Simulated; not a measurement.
# N8Zn4Sb4, PBE: a self-consistent calculation at fixed positions

Program: an electronic-structure code (development build), plane waves with its own PAW datasets. The cell is disordered. It was generated, and needn't be a real material.

## Input

Lengths are in Å, energies in eV and positions fractional. Keys for the starting density, mixing and convergence are left out.

```yaml
crystal:
  lattice:
    - [6.512209, 1.61362, 0.709567]
    - [-0.047594, 6.211234, 0.073397]
    - [0.841471, -0.286608, 6.200191]
  atoms:
    - { symbol: "N", position: [0.338747, 0.518958, 0.631443] }
    - { symbol: "N", position: [0.067472, 0.789613, 0.048849] }
    - { symbol: "N", position: [0.200821, 0.847601, 0.707912] }
    - { symbol: "N", position: [0.683845, 0.793694, 0.533683] }
    - { symbol: Zn, position: [0.621945, 0.203052, 0.481737] }
    - { symbol: Zn, position: [0.601801, 0.559359, 0.81588] }
    - { symbol: Zn, position: [0.009017, 0.910883, 0.430366] }
    - { symbol: Zn, position: [0.081987, 0.403931, 0.890883] }
    - { symbol: Sb, position: [0.484432, 0.662929, 0.2829] }
    - { symbol: Sb, position: [0.342195, 0.008197, 0.996067] }
    - { symbol: Sb, position: [0.764251, 0.106312, 0.877691] }
    - { symbol: Sb, position: [0.007302, 0.389621, 0.45785] }
    - { symbol: "N", position: [0.303553, 0.401319, 0.139379] }
    - { symbol: "N", position: [0.762998, 0.873408, 0.219056] }
    - { symbol: "N", position: [0.900274, 0.712526, 0.739447] }
    - { symbol: "N", position: [0.807647, 0.351315, 0.176136] }
kpoints:
  mp_grid: { grid: [3, 3, 3], shift: [0.0, 0.0, 0.0] }
magnetization:
  spin_polarized: false
scf:
  occupations: { method: fermi_dirac }
  lower_state_search: "off"
hamiltonian:
  pseudopotentials: { kind: paw }
  xc: pbe
basis:
  ecutwfc: 420
```

## Result

- Free energy: -42261.7231 eV per cell, -2641.3577 eV per atom (its zero depends on the PAW datasets)
- Energy extrapolated to zero smearing: -42261.5770 eV per cell
- Valence electrons: 148
- k-points at the start of the run: 14
- Spin: not polarised

Electrons near each atom are the smooth valence density's integral over a sphere (radii in Å: N 1.02, Zn 1.40, Sb 1.40). The spheres may overlap, only waves up to 11 Å⁻¹ are summed, and the values aren't ionic charges.

| Atom | Electrons |
|---|---|
| N 1 | 4.44 |
| N 2 | 4.32 |
| N 3 | 4.31 |
| N 4 | 4.41 |
| Zn 5 | 11.00 |
| Zn 6 | 11.08 |
| Zn 7 | 11.08 |
| Zn 8 | 11.03 |
| Sb 9 | 12.87 |
| Sb 10 | 12.93 |
| Sb 11 | 12.91 |
| Sb 12 | 12.85 |
| N 13 | 4.44 |
| N 14 | 4.40 |
| N 15 | 4.44 |
| N 16 | 4.51 |

Long-wave Fourier components of the smooth valence density, as its integral over the cell times exp(-iG·r), in electrons:

| h k l | d, Å | Re | Im |
|---|---|---|---|
| 1 0 0 | 6.373 | 3.32 | 9.52 |
| 0 0 1 | 6.080 | 0.48 | 4.03 |
| 0 1 0 | 6.015 | -4.23 | 1.70 |
| 1 1 0 | 5.040 | 7.97 | -1.78 |
| 1 0 1 | 5.038 | -10.6 | -6.25 |
| 0 1 -1 | 4.487 | 1.57 | -0.14 |
| 1 1 1 | 4.111 | -12.3 | -10.8 |
| 0 1 1 | 4.093 | 9.87 | -5.70 |
| 1 0 -1 | 3.955 | -2.83 | -13.8 |
| 1 -1 0 | 3.918 | -4.27 | 11.6 |
| 1 1 -1 | 3.684 | -4.06 | -6.16 |
| 1 -1 1 | 3.654 | 0.28 | -5.91 |
| 2 0 0 | 3.186 | 9.12 | -9.94 |
| 2 1 0 | 3.157 | -23.8 | 20.8 |

This state isn't known to be the ground state.
